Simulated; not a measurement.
# Tl3Pd3I3, a composed functional: a self-consistent calculation at fixed positions

Program: an electronic-structure code (development build), plane waves with its own PAW datasets. The cell is a known structure type with other elements put in, at an estimated volume. It was generated, and needn't be a real material.

## Input

Lengths are in Å, energies in eV and positions fractional. Keys for the starting density, mixing and convergence are left out.

```yaml
crystal:
  lattice:
    - [4.17233508, 7.22669265, 0.0]
    - [-4.17233508, 7.22669265, 0.0]
    - [0.0, 0.0, 4.0906717]
  atoms:
    - { symbol: Tl, position: [0.245, 0.755, 0.0] }
    - { symbol: Tl, position: [0.755, 0.0, 0.0] }
    - { symbol: Tl, position: [0.0, 0.245, 0.0] }
    - { symbol: Pd, position: [0.0, 0.0, 0.5] }
    - { symbol: Pd, position: [0.3333, 0.3334, 0.0] }
    - { symbol: Pd, position: [0.6667, 0.6666, 0.0] }
    - { symbol: I, position: [0.585, 0.415, 0.5] }
    - { symbol: I, position: [0.415, 0.0, 0.5] }
    - { symbol: I, position: [0.0, 0.585, 0.5] }
kpoints:
  mp_grid: { grid: [3, 3, 5], shift: [0.0, 0.0, 0.5] }
magnetization:
  spin_polarized: false
scf:
  occupations: { method: fermi_dirac, width: 0.1007 }
  lower_state_search: "off"
hamiltonian:
  pseudopotentials: { kind: paw }
  xc: { exchange: b88, correlation: lyp }
basis:
  ecutwfc: 420
```

## Result

- Free energy: -77971.3733 eV per cell, -8663.4859 eV per atom (its zero depends on the PAW datasets)
- Energy extrapolated to zero smearing: -77971.3195 eV per cell
- Valence electrons: 144
- k-points at the start of the run: 12
- Spin: not polarised

Electrons near each atom are the smooth valence density's integral over a sphere (radii in Å: Tl 1.40, Pd 1.40, I 1.40). The spheres may overlap, only waves up to 11 Å⁻¹ are summed, and the values aren't ionic charges.

| Atom | Electrons |
|---|---|
| Tl 1 | 11.23 |
| Tl 2 | 11.23 |
| Tl 3 | 11.23 |
| Pd 4 | 17.21 |
| Pd 5 | 16.99 |
| Pd 6 | 16.99 |
| I 7 | 15.04 |
| I 8 | 15.04 |
| I 9 | 15.04 |

Long-wave Fourier components of the smooth valence density, as its integral over the cell times exp(-iG·r), in electrons:

| h k l | d, Å | Re | Im |
|---|---|---|---|
| 0 1 0 | 7.227 | 1.04 | 0.00 |
| 1 0 0 | 7.227 | 1.06 | 0.00 |
| 1 1 0 | 7.227 | 1.06 | 0.00 |
| 1 2 0 | 4.172 | 18.6 | -6.49 |
| 1 -1 0 | 4.172 | 18.6 | -6.49 |
| 2 1 0 | 4.172 | 18.6 | 6.49 |
| 0 0 1 | 4.091 | 3.32 | 0.00 |
| 0 2 0 | 3.613 | 14.8 | 0.00 |
| 2 0 0 | 3.613 | 14.7 | 0.00 |
| 2 2 0 | 3.613 | 14.7 | 0.00 |
| 0 1 1 | 3.560 | -9.38 | 0.00 |
| 0 1 -1 | 3.560 | -9.38 | 0.00 |
| 1 0 1 | 3.560 | -9.36 | 0.00 |
| 1 0 -1 | 3.560 | -9.36 | 0.00 |

This state isn't known to be the ground state.
